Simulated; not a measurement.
# Tm4InGe4Ni2, r2SCAN: a self-consistent calculation at fixed positions

Program: an electronic-structure code (development build), plane waves with its own PAW datasets. The cell is a slab in vacuum. It was generated, and needn't be a real material.

## Input

Lengths are in Å, energies in eV and positions fractional. Keys for the starting density, mixing and convergence are left out.

```yaml
crystal:
  lattice:
    - [7.016364, 0.0, 0.0]
    - [0.004094, 4.254096, 0.0]
    - [0.0, 0.0, 23.40294785]
  atoms:
    - { symbol: Tm, position: [0.432668, 0.388294, 0.36320211] }
    - { symbol: Tm, position: [0.767116, 0.344426, 0.47132634] }
    - { symbol: Tm, position: [0.25819, 0.85226, 0.63679789] }
    - { symbol: Tm, position: [0.26829, 0.370738, 0.52456309] }
    - { symbol: In, position: [0.082019, 0.942089, 0.43130291] }
    - { symbol: Ge, position: [0.943062, 0.8714, 0.53756659] }
    - { symbol: Ge, position: [0.544627, 0.367441, 0.60375551] }
    - { symbol: Ge, position: [0.45254, 0.896334, 0.46612433] }
    - { symbol: Ge, position: [0.723988, 0.856119, 0.37812956] }
    - { symbol: Ni, position: [0.638369, 0.86375, 0.55719864] }
    - { symbol: Ni, position: [0.885266, 0.358541, 0.590869] }
kpoints:
  mp_grid: { grid: [3, 4, 1], shift: [0.5, 0.5, 0.0] }
magnetization:
  spin_polarized: false
scf:
  occupations: { method: fermi_dirac, width: 0.0681 }
  lower_state_search: standard
hamiltonian:
  pseudopotentials: { kind: paw }
  xc: r2scan
efield:
  axis: 3
  dipole_correction: true
basis:
  ecutwfc: 500
```

## Result

- Free energy: -86203.7695 eV per cell, -7836.7063 eV per atom (its zero depends on the PAW datasets)
- Energy extrapolated to zero smearing: -86203.4047 eV per cell
- Valence electrons: 197
- k-points at the start of the run: 6
- Spin: not polarised

Electrons near each atom are the smooth valence density's integral over a sphere (radii in Å: Tm 1.40, In 1.40, Ge 1.40, Ni 1.38). The spheres may overlap, only waves up to 11 Å⁻¹ are summed, and the values aren't ionic charges.

| Atom | Electrons |
|---|---|
| Tm 1 | 20.81 |
| Tm 2 | 20.94 |
| Tm 3 | 20.81 |
| Tm 4 | 20.98 |
| In 5 | 11.57 |
| Ge 6 | 13.33 |
| Ge 7 | 13.12 |
| Ge 8 | 13.10 |
| Ge 9 | 12.88 |
| Ni 10 | 17.82 |
| Ni 11 | 17.49 |

Long-wave Fourier components of the smooth valence density, as its integral over the cell times exp(-iG·r), in electrons:

| h k l | d, Å | Re | Im |
|---|---|---|---|
| 0 0 1 | 23.403 | -167 | 9.13 |
| 0 0 2 | 11.701 | 92.9 | -17.2 |
| 0 0 3 | 7.801 | -17.2 | 22.4 |
| 1 0 0 | 7.016 | -23.3 | 6.40 |
| 1 0 1 | 6.721 | 23.5 | 1.05 |
| 1 0 -1 | 6.721 | 7.35 | -20.8 |
| 1 0 2 | 6.018 | -5.94 | 2.64 |
| 1 0 -2 | 6.018 | 10.5 | 29.6 |
| 0 0 4 | 5.851 | -25.3 | -22.6 |
| 1 0 3 | 5.217 | -17.2 | -10.5 |
| 1 0 -3 | 5.217 | -16.1 | -22.6 |
| 0 0 5 | 4.681 | 25.2 | 16.6 |
| 1 0 4 | 4.494 | 28.6 | 11.0 |
| 1 0 -4 | 4.494 | 6.13 | 0.67 |

This state isn't known to be the ground state.
